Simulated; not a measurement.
# HfHg, HSE06 with spin-orbit coupling: a self-consistent calculation at fixed positions

Program: an electronic-structure code (development build), plane waves with its own PAW datasets. The cell is a known structure type with other elements put in, at an estimated volume. It was generated, and needn't be a real material.

## Input

Lengths are in Å, energies in eV and positions fractional. Keys for the starting density, mixing and convergence are left out.

```yaml
crystal:
  lattice:
    - [3.559992, 0.0, 0.0]
    - [0.0, 3.559992, 0.0]
    - [0.0, 0.0, 3.559992]
  atoms:
    - { symbol: Hf, position: [0.0, 0.0, 0.0] }
    - { symbol: Hg, position: [0.5, 0.5, 0.5] }
kpoints:
  mp_grid: { grid: [3, 3, 3], shift: [0, 0, 0] }
magnetization:
  noncollinear: true
  spin_orbit: true
scf:
  occupations: { method: fermi_dirac }
hamiltonian:
  pseudopotentials: { kind: paw_fr }
  xc: hse06
basis:
  ecutwfc: 420
```

## Result

The hybrid ran on the mesh above. Its free energy and density were then corrected to a 5×5×5 mesh, by adding the change that a PBE run showed between the two meshes.

- Free energy: -29555.8237 eV per cell, -14777.9118 eV per atom (its zero depends on the PAW datasets)
- Valence electrons: 46
- k-points at the start of the run: 4
- Spin: spinor wavefunctions, with every site's spin moment under 0.01 μB

Electrons near each atom are the smooth valence density's integral over a sphere (radii in Å: Hf 1.40, Hg 1.40). The spheres may overlap, only waves up to 11 Å⁻¹ are summed, and the values aren't ionic charges.

| Atom | Electrons |
|---|---|
| Hf 1 | 23.68 |
| Hg 2 | 18.74 |

Long-wave Fourier components of the smooth valence density, as its integral over the cell times exp(-iG·r), in electrons:

| h k l | d, Å | Re | Im |
|---|---|---|---|
| 0 0 1 | 3.560 | 4.91 | 0.00 |
| 0 1 0 | 3.560 | 4.91 | 0.00 |
| 1 0 0 | 3.560 | 4.91 | 0.00 |
| 0 1 1 | 2.517 | 25.6 | 0.00 |
| 0 1 -1 | 2.517 | 25.6 | 0.00 |
| 1 0 1 | 2.517 | 25.6 | 0.00 |
| 1 0 -1 | 2.517 | 25.6 | 0.00 |
| 1 1 0 | 2.517 | 25.6 | 0.00 |
| 1 -1 0 | 2.517 | 25.6 | 0.00 |
| 1 1 1 | 2.055 | 4.54 | 0.00 |
| 1 1 -1 | 2.055 | 4.54 | 0.00 |
| 1 -1 1 | 2.055 | 4.54 | 0.00 |
| 1 -1 -1 | 2.055 | 4.54 | 0.00 |
| 0 0 2 | 1.780 | 16.8 | 0.00 |

This state isn't known to be the ground state.
